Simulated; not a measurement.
# Ge2Co2W2, PBE +U with spin-orbit coupling: a self-consistent calculation at fixed positions

Program: an electronic-structure code (development build), plane waves with its own PAW datasets. The cell is a known structure type with other elements put in, at an estimated volume. It was generated, and needn't be a real material.

## Input

Lengths are in Å, energies in eV and positions fractional. Keys for the starting density, mixing and convergence are left out.

```yaml
crystal:
  lattice:
    - [4.249397, 0.0, 0.0]
    - [-2.124698, 3.68009, 0.0]
    - [0.0, 0.0, 5.3429]
  atoms:
    - { symbol: Ge, position: [0.3333, 0.6667, 0.75] }
    - { symbol: Ge, position: [0.6666, 0.3333, 0.25] }
    - { symbol: Co, position: [0.3333, 0.6667, 0.25] }
    - { symbol: Co, position: [0.6666, 0.3333, 0.75] }
    - { symbol: W, position: [0.0, 0.0, 0.0] }
    - { symbol: W, position: [0.0, 0.0, 0.5] }
kpoints:
  mp_grid: { grid: [5, 5, 4], shift: [0.0, 0.0, 0.0] }
magnetization:
  noncollinear: true
  spin_orbit: true
scf:
  occupations: { method: fermi_dirac }
hamiltonian:
  pseudopotentials: { kind: paw_fr }
  xc: pbe
  hubbard:
    projectors: all-electron-ortho-atomic
    sites: [{ species: W, l: d, u: 2.82, j: 0.86 }]
basis:
  ecutwfc: 420
```

## Result

- Free energy: -39656.7795 eV per cell, -6609.4633 eV per atom (its zero depends on the PAW datasets)
- Energy extrapolated to zero smearing: -39656.6850 eV per cell
- Valence electrons: 90
- k-points at the start of the run: 27
- Spin: spinor wavefunctions, with every site's spin moment under 0.01 μB

Electrons near each atom are the smooth valence density's integral over a sphere (radii in Å: Ge 1.40, Co 1.39, W 1.40). The spheres may overlap, only waves up to 11 Å⁻¹ are summed, and the values aren't ionic charges.

| Atom | Electrons |
|---|---|
| Ge 1 | 13.39 |
| Ge 2 | 13.39 |
| Co 3 | 17.04 |
| Co 4 | 17.04 |
| W 5 | 12.42 |
| W 6 | 12.42 |

Eigenvalues of the Hubbard occupation matrices (spin and orbital together):

- W 5 5d: 0.34 0.34 0.39 0.39 0.50 0.50 0.66 0.66 0.67 0.67
- W 6 5d: 0.34 0.34 0.39 0.39 0.50 0.50 0.66 0.66 0.67 0.67

Long-wave Fourier components of the smooth valence density, as its integral over the cell times exp(-iG·r), in electrons:

| h k l | d, Å | Re | Im |
|---|---|---|---|
| 0 1 0 | 3.680 | -6.62 | 0.00 |
| 1 -1 0 | 3.680 | -6.64 | -0.01 |
| 1 0 0 | 3.680 | -6.64 | -0.01 |
| 0 1 1 | 3.031 | 5.19 | 0.00 |
| 0 1 -1 | 3.031 | -5.19 | 0.00 |
| 1 -1 1 | 3.031 | 5.19 | 0.00 |
| 1 -1 -1 | 3.031 | -5.19 | 0.00 |
| 1 0 1 | 3.031 | -5.19 | 0.00 |
| 1 0 -1 | 3.031 | 5.19 | 0.00 |
| 0 0 2 | 2.671 | -29.2 | 0.00 |
| 0 1 2 | 2.162 | 26.8 | 0.00 |
| 0 1 -2 | 2.162 | 26.8 | 0.00 |
| 1 -1 2 | 2.162 | 26.8 | 0.01 |
| 1 -1 -2 | 2.162 | 26.8 | 0.01 |

A later search on this cell and these settings reached a lower state, so the state above isn't the ground state.
